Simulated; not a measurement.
# F6Au2K2, r2SCAN: a self-consistent calculation at fixed positions

Program: an electronic-structure code (development build), plane waves with its own PAW datasets. The cell is a known structure type with other elements put in, then strained and with its atoms displaced. It was generated, and needn't be a real material.

## Input

Lengths are in Å, energies in eV and positions fractional. Keys for the starting density, mixing and convergence are left out.

```yaml
crystal:
  lattice:
    - [-3.037463, 3.001795, 3.934187]
    - [3.049017, -3.050131, 3.9798]
    - [3.022915, 3.035583, -3.971]
  atoms:
    - { symbol: F, position: [0.727065, 0.217203, 0.932659] }
    - { symbol: F, position: [0.258296, 0.266154, 0.511866] }
    - { symbol: F, position: [0.27113, 0.8029, 0.040834] }
    - { symbol: F, position: [0.782051, 0.738714, 0.501346] }
    - { symbol: Au, position: [0.463856, 0.976492, 0.490836] }
    - { symbol: Au, position: [0.014699, 0.487418, 0.500649] }
    - { symbol: K, position: [0.221066, 0.250273, 0.986537] }
    - { symbol: K, position: [0.730171, 0.773672, 0.029382] }
    - { symbol: F, position: [0.741484, 0.230893, 0.49345] }
    - { symbol: F, position: [0.260355, 0.749191, 0.476706] }
kpoints:
  mp_grid: { grid: [4, 4, 4], shift: [0.0, 0.5, 0.0] }
magnetization:
  spin_polarized: false
scf:
  occupations: { method: fermi_dirac }
  lower_state_search: "off"
hamiltonian:
  pseudopotentials: { kind: paw }
  xc: r2scan
basis:
  ecutwfc: 500
```

## Result

- Free energy: -34266.9731 eV per cell, -3426.6973 eV per atom (its zero depends on the PAW datasets)
- Energy extrapolated to zero smearing: -34266.9647 eV per cell
- Valence electrons: 98
- k-points at the start of the run: 32
- Spin: not polarised

Electrons near each atom are the smooth valence density's integral over a sphere (radii in Å: F 0.96, Au 1.40, K 1.40). The spheres may overlap, only waves up to 11 Å⁻¹ are summed, and the values aren't ionic charges.

| Atom | Electrons |
|---|---|
| F 1 | 6.79 |
| F 2 | 6.79 |
| F 3 | 6.77 |
| F 4 | 6.73 |
| Au 5 | 19.15 |
| Au 6 | 18.08 |
| K 7 | 7.82 |
| K 8 | 7.82 |
| F 9 | 6.77 |
| F 10 | 7.08 |

Long-wave Fourier components of the smooth valence density, as its integral over the cell times exp(-iG·r), in electrons:

| h k l | d, Å | Re | Im |
|---|---|---|---|
| 0 1 -1 | 4.828 | -2.29 | 0.16 |
| 0 1 0 | 4.824 | 3.79 | 0.76 |
| 1 0 -1 | 4.811 | 0.88 | 3.31 |
| 1 0 0 | 4.772 | -0.72 | -4.80 |
| 1 -1 0 | 4.291 | -29.0 | 2.95 |
| 0 0 1 | 4.271 | -29.7 | -1.10 |
| 1 1 -1 | 3.957 | 27.7 | 0.09 |
| 1 -1 -1 | 3.036 | 23.1 | 0.12 |
| 1 -1 1 | 3.018 | 22.6 | 1.63 |
| 0 2 -1 | 2.925 | -21.2 | -0.89 |
| 1 1 -2 | 2.912 | -22.2 | -7.60 |
| 2 0 -1 | 2.894 | -20.5 | -8.21 |
| 1 1 0 | 2.893 | -21.7 | -3.19 |
| 1 -2 0 | 2.577 | -5.86 | -1.79 |

This state isn't known to be the ground state.
